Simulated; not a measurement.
# Se4Nd4, PBE: a self-consistent calculation at fixed positions

Program: an electronic-structure code (development build), plane waves with its own PAW datasets. The cell is strained, with displaced atoms. It was generated, and needn't be a real material. It carries a charge of +2 e.

## Input

Lengths are in Å, energies in eV and positions fractional. Keys for the starting density, mixing and convergence are left out.

```yaml
crystal:
  lattice:
    - [-2.89726, 2.966786, 5.835471]
    - [2.893717, -3.030206, 5.865409]
    - [2.947188, 3.050196, -0.016741]
  atoms:
    - { symbol: Se, position: [0.257208, 0.26271, 0.028914] }
    - { symbol: Se, position: [0.256939, 0.752275, 0.475923] }
    - { symbol: Se, position: [0.755517, 0.255612, 0.502875] }
    - { symbol: Se, position: [0.762941, 0.742295, 0.990298] }
    - { symbol: Nd, position: [0.993199, 0.996648, 0.996239], spin: 3.0 }
    - { symbol: Nd, position: [0.992725, 0.505682, 0.4917], spin: 3.0 }
    - { symbol: Nd, position: [0.502148, 0.009285, 0.503937], spin: 3.0 }
    - { symbol: Nd, position: [0.506414, 0.480513, 0.005594], spin: 3.0 }
kpoints:
  mp_grid: { grid: [3, 3, 4], shift: [0.5, 0.5, 0.0] }
magnetization:
  spin_polarized: true
scf:
  occupations: { method: fermi_dirac, width: 0.0206 }
hamiltonian:
  pseudopotentials: { kind: paw }
  xc: pbe
total_charge: 2
basis:
  ecutwfc: 420
```

## Result

- Free energy: -51241.0473 eV per cell, -6405.1309 eV per atom (its zero depends on the PAW datasets)
- Energy extrapolated to zero smearing: -51241.0376 eV per cell
- Valence electrons: 118
- k-points at the start of the run: 19
- Spin: collinear
- Total spin moment of the cell: about 13.8 μB

Electrons near each atom are the smooth valence density's integral over a sphere (radii in Å: Se 1.40, Nd 1.40). The spheres may overlap, only waves up to 11 Å⁻¹ are summed, and the values aren't ionic charges. The spin moments are the program's own, from other spheres that don't overlap.

| Atom | Electrons | Spin moment, μB |
|---|---|---|
| Se 1 | 15.17 | -0.05 |
| Se 2 | 15.10 | -0.06 |
| Se 3 | 15.19 | -0.05 |
| Se 4 | 15.16 | -0.05 |
| Nd 5 | 11.45 | 3.27 |
| Nd 6 | 11.48 | 3.23 |
| Nd 7 | 11.44 | 3.29 |
| Nd 8 | 11.50 | 3.22 |

Long-wave Fourier components of the smooth valence density, as the integral over the cell of the density times exp(-iG·r), in electrons:

| h k l | d, Å | Re | Im |
|---|---|---|---|
| 0 1 0 | 6.809 | -2.14 | -1.39 |
| 1 0 0 | 6.764 | 0.38 | 1.62 |
| 1 1 0 | 5.850 | 0.04 | 2.75 |
| 0 0 1 | 4.239 | -0.06 | -3.69 |
| 1 -1 0 | 4.166 | -0.21 | -3.30 |
| 0 1 -1 | 3.653 | -0.33 | -1.53 |
| 1 0 1 | 3.631 | -4.47 | 0.30 |
| 1 0 -1 | 3.554 | 5.52 | 0.10 |
| 0 1 1 | 3.547 | -2.11 | 0.89 |
| 1 2 0 | 3.542 | 2.47 | -0.33 |
| 2 1 0 | 3.523 | 0.64 | -0.71 |
| 1 1 -1 | 3.445 | -16.6 | 4.08 |
| 1 1 1 | 3.420 | -16.3 | 3.97 |
| 0 2 0 | 3.405 | -16.9 | 2.65 |

This state isn't known to be the ground state. An open f shell has many self-consistent states, and a run often ends in a higher one.
